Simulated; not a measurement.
# ClBi2O4Yb, r2SCAN: a self-consistent calculation at fixed positions

Program: an electronic-structure code (development build), plane waves with its own PAW datasets. The cell matches entry 1526506 of the Crystallography Open Database, at 0.995 times its volume per atom.

## Input

Lengths are in Å, energies in eV and positions fractional. Keys for the starting density, mixing and convergence are left out.

```yaml
crystal:
  lattice:
    - [3.82106471, 0.0, 0.0]
    - [0.0, 3.82106471, 0.0]
    - [0.0, 0.0, 8.8420342]
  atoms:
    - { symbol: Cl, position: [0.0, 0.0, 0.5] }
    - { symbol: Bi, position: [0.5, 0.5, 0.7194] }
    - { symbol: Bi, position: [0.5, 0.5, 0.2806] }
    - { symbol: O, position: [0.5, 0.0, 0.847] }
    - { symbol: O, position: [0.0, 0.5, 0.847] }
    - { symbol: O, position: [0.5, 0.0, 0.153] }
    - { symbol: O, position: [0.0, 0.5, 0.153] }
    - { symbol: Yb, position: [0.0, 0.0, 0.0] }
kpoints:
  mp_grid: { grid: [5, 5, 2], shift: [0.0, 0.0, 0.5] }
magnetization:
  spin_polarized: true
scf:
  occupations: { method: cold, width: 0.0326 }
hamiltonian:
  pseudopotentials: { kind: paw }
  xc: r2scan
basis:
  ecutwfc: 500
```

## Result

- Free energy: -41992.1865 eV per cell, -5249.0233 eV per atom (its zero depends on the PAW datasets)
- Energy extrapolated to zero smearing: -41992.1865 eV per cell
- Valence electrons: 85
- k-points at the start of the run: 6
- Spin: collinear
- Total spin moment of the cell: about 1.0 μB

Electrons near each atom are the smooth valence density's integral over a sphere (radii in Å: Cl 1.28, Bi 1.40, O 0.95, Yb 1.40). The spheres may overlap, only waves up to 11 Å⁻¹ are summed, and the values aren't ionic charges. The spin moments are the program's own, from other spheres that don't overlap.

| Atom | Electrons | Spin moment, μB |
|---|---|---|
| Cl 1 | 6.22 | 0.00 |
| Bi 2 | 12.74 | 0.00 |
| Bi 3 | 12.74 | 0.00 |
| O 4 | 5.75 | 0.02 |
| O 5 | 5.75 | 0.02 |
| O 6 | 5.75 | 0.02 |
| O 7 | 5.75 | 0.02 |
| Yb 8 | 22.00 | 0.91 |

Long-wave Fourier components of the smooth valence density, as its integral over the cell times exp(-iG·r), in electrons:

| h k l | d, Å | Re | Im |
|---|---|---|---|
| 0 0 1 | 8.842 | 24.3 | 0.00 |
| 0 0 2 | 4.421 | -2.42 | 0.00 |
| 0 1 0 | 3.821 | 3.82 | 0.00 |
| 1 0 0 | 3.821 | 3.82 | 0.00 |
| 0 1 1 | 3.508 | 17.1 | 0.00 |
| 0 1 -1 | 3.508 | 17.1 | 0.00 |
| 1 0 1 | 3.508 | 17.1 | 0.00 |
| 1 0 -1 | 3.508 | 17.1 | 0.00 |
| 0 0 3 | 2.947 | 3.76 | 0.00 |
| 0 1 2 | 2.891 | 33.2 | 0.00 |
| 0 1 -2 | 2.891 | 33.2 | 0.00 |
| 1 0 2 | 2.891 | 33.2 | 0.00 |
| 1 0 -2 | 2.891 | 33.2 | 0.00 |
| 1 1 0 | 2.702 | 15.3 | 0.00 |

This state isn't known to be the ground state.
